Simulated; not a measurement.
# Au2SmIn, PBE: a self-consistent calculation at fixed positions

Program: an electronic-structure code (development build), plane waves with its own PAW datasets. The cell is a known structure type with other elements put in, then strained and with its atoms displaced. It was generated, and needn't be a real material.

## Input

Lengths are in Å, energies in eV and positions fractional. Keys for the starting density, mixing and convergence are left out.

```yaml
crystal:
  lattice:
    - [0.143565, 3.401142, 3.337868]
    - [3.493212, 0.031461, 3.449972]
    - [3.50806, 3.528095, 0.016613]
  atoms:
    - { symbol: Au, position: [0.2521, 0.244387, 0.256451] }
    - { symbol: Au, position: [0.756416, 0.752391, 0.741173] }
    - { symbol: Sm, position: [0.524004, 0.479636, 0.498933] }
    - { symbol: In, position: [0.009645, 0.984376, 0.001797] }
kpoints:
  mp_grid: { grid: [5, 5, 5], shift: [0.0, 0.5, 0.0] }
magnetization:
  spin_polarized: false
scf:
  occupations: { method: fermi_dirac }
  lower_state_search: "off"
hamiltonian:
  pseudopotentials: { kind: paw }
  xc: pbe
basis:
  ecutwfc: 420
```

## Result

- Free energy: -40138.8615 eV per cell, -10034.7154 eV per atom (its zero depends on the PAW datasets)
- Energy extrapolated to zero smearing: -40138.4793 eV per cell
- Valence electrons: 67
- k-points at the start of the run: 63
- Spin: not polarised

Electrons near each atom are the smooth valence density's integral over a sphere (radii in Å: Au 1.40, Sm 1.40, In 1.40). The spheres may overlap, only waves up to 11 Å⁻¹ are summed, and the values aren't ionic charges.

| Atom | Electrons |
|---|---|
| Au 1 | 17.96 |
| Au 2 | 17.96 |
| Sm 3 | 13.86 |
| In 4 | 11.54 |

Long-wave Fourier components of the smooth valence density, as its integral over the cell times exp(-iG·r), in electrons:

| h k l | d, Å | Re | Im |
|---|---|---|---|
| 1 1 1 | 4.022 | -1.39 | 0.42 |
| 0 0 1 | 3.995 | -3.01 | -0.19 |
| 0 1 0 | 3.975 | -0.86 | -0.48 |
| 1 0 0 | 3.803 | -1.05 | 1.04 |
| 1 0 1 | 3.445 | -8.02 | -1.52 |
| 0 1 1 | 3.424 | -8.00 | 1.59 |
| 1 1 0 | 3.383 | -7.84 | 0.52 |
| 1 1 2 | 2.488 | 32.5 | -0.01 |
| 1 2 1 | 2.454 | 31.9 | 1.54 |
| 0 1 -1 | 2.450 | 31.8 | 1.55 |
| 2 1 1 | 2.379 | 30.6 | -1.95 |
| 1 -1 0 | 2.374 | 30.3 | -3.40 |
| 1 0 -1 | 2.361 | 30.3 | -1.92 |
| 1 0 2 | 2.110 | 0.84 | 0.33 |

This state isn't known to be the ground state.
